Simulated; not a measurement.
# Y2Rh2, a composed functional: a self-consistent calculation at fixed positions

Program: an electronic-structure code (development build), plane waves with its own PAW datasets. The cell is strained, with displaced atoms. It was generated, and needn't be a real material.

## Input

Lengths are in Å, energies in eV and positions fractional. Keys for the starting density, mixing and convergence are left out.

```yaml
crystal:
  lattice:
    - [6.519132, 0.023982, 0.036862]
    - [0.011991, 3.272424, -0.036341]
    - [0.018431, -0.036341, 3.391241]
  atoms:
    - { symbol: "Y", position: [0.246545, 0.520465, 0.503467] }
    - { symbol: "Y", position: [0.784559, 0.468556, 0.431939] }
    - { symbol: Rh, position: [0.967173, 0.982413, 0.952579] }
    - { symbol: Rh, position: [0.49932, 0.941736, 0.998952] }
kpoints:
  mp_grid: { grid: [3, 6, 5], shift: [0.5, 0.0, 0.5] }
magnetization:
  spin_polarized: false
scf:
  occupations: { method: fermi_dirac }
  lower_state_search: "off"
hamiltonian:
  pseudopotentials: { kind: paw }
  xc: { exchange: rpw86, correlation: pbe }
basis:
  ecutwfc: 420
```

## Result

- Free energy: -20669.4953 eV per cell, -5167.3738 eV per atom (its zero depends on the PAW datasets)
- Energy extrapolated to zero smearing: -20669.4585 eV per cell
- Valence electrons: 56
- k-points at the start of the run: 46
- Spin: not polarised

Electrons near each atom are the smooth valence density's integral over a sphere (radii in Å: Y 1.40, Rh 1.40). The spheres may overlap, only waves up to 11 Å⁻¹ are summed, and the values aren't ionic charges.

| Atom | Electrons |
|---|---|
| Y 1 | 9.15 |
| Y 2 | 9.37 |
| Rh 3 | 16.59 |
| Rh 4 | 16.31 |

Long-wave Fourier components of the smooth valence density, as its integral over the cell times exp(-iG·r), in electrons:

| h k l | d, Å | Re | Im |
|---|---|---|---|
| 1 0 0 | 6.519 | 1.84 | 2.88 |
| 0 0 1 | 3.390 | 11.6 | 1.17 |
| 0 1 0 | 3.272 | 10.8 | 5.02 |
| 2 0 0 | 3.259 | 11.0 | 6.95 |
| 1 0 1 | 3.022 | -0.21 | 5.20 |
| 1 0 -1 | 2.994 | -3.42 | 0.04 |
| 1 1 0 | 2.933 | 0.67 | -0.61 |
| 1 -1 0 | 2.915 | -2.16 | 5.07 |
| 0 1 -1 | 2.381 | 23.9 | 0.12 |
| 2 0 1 | 2.363 | 22.4 | 5.68 |
| 2 0 -1 | 2.337 | 22.7 | -1.64 |
| 0 1 1 | 2.329 | 22.0 | 7.91 |
| 2 1 0 | 2.318 | 22.1 | 5.95 |
| 2 -1 0 | 2.300 | 21.9 | -1.95 |

This state isn't known to be the ground state.
